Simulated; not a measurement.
# Ca2BrP, a composed functional: a self-consistent calculation at fixed positions

Program: an electronic-structure code (development build), plane waves with its own PAW datasets. The cell is a known structure type with other elements put in, at an estimated volume. It was generated, and needn't be a real material.

## Input

Lengths are in Å, energies in eV and positions fractional. Keys for the starting density, mixing and convergence are left out.

```yaml
crystal:
  lattice:
    - [4.145368, 0.0, 0.0]
    - [-2.072684, 3.589994, 0.0]
    - [-2.072684, 1.196665, 7.114134]
  atoms:
    - { symbol: Ca, position: [0.2297, 0.7703, 0.6891] }
    - { symbol: Ca, position: [0.7703, 0.2297, 0.3109] }
    - { symbol: Br, position: [0.0, 0.0, 0.0] }
    - { symbol: P, position: [0.5, 0.5, 0.5] }
kpoints:
  mp_grid: { grid: [5, 5, 3], shift: [0.5, 0.5, 0.0] }
magnetization:
  spin_polarized: false
scf:
  occupations: { method: fermi_dirac }
  lower_state_search: "off"
hamiltonian:
  pseudopotentials: { kind: paw }
  xc:
    exchange: { pbe: { weight: 1.0, kappa: 0.664, mu: 0.195 } }
    correlation: pbesol
basis:
  ecutwfc: 420
```

## Result

- Free energy: -7158.3727 eV per cell, -1789.5932 eV per atom (its zero depends on the PAW datasets)
- Energy extrapolated to zero smearing: -7158.3727 eV per cell
- Valence electrons: 32
- k-points at the start of the run: 24
- Spin: not polarised

Electrons near each atom are the smooth valence density's integral over a sphere (radii in Å: Ca 1.40, Br 1.40, P 1.39). The spheres may overlap, only waves up to 11 Å⁻¹ are summed, and the values aren't ionic charges.

| Atom | Electrons |
|---|---|
| Ca 1 | 8.51 |
| Ca 2 | 8.51 |
| Br 3 | 6.08 |
| P 4 | 4.67 |

Long-wave Fourier components of the smooth valence density, as the integral over the cell of the density times exp(-iG·r), in electrons:

| h k l | d, Å | Re | Im |
|---|---|---|---|
| 0 0 1 | 7.114 | -4.94 | 0.00 |
| 0 0 2 | 3.557 | -2.75 | 0.00 |
| 1 0 0 | 3.540 | 2.75 | 0.00 |
| 1 -1 -1 | 3.540 | 2.75 | 0.00 |
| 0 1 0 | 3.540 | 2.75 | 0.00 |
| 1 0 -1 | 3.403 | -5.97 | 0.00 |
| 0 1 1 | 3.403 | -5.97 | 0.00 |
| 1 -1 0 | 3.403 | -5.97 | 0.00 |
| 1 0 1 | 2.978 | 14.4 | 0.00 |
| 1 -1 -2 | 2.978 | 14.4 | 0.00 |
| 0 1 -1 | 2.978 | 14.4 | 0.00 |
| 1 0 -2 | 2.748 | 7.18 | 0.00 |
| 1 -1 1 | 2.748 | 7.18 | 0.00 |
| 0 1 2 | 2.748 | 7.18 | 0.00 |

This state isn't known to be the ground state.
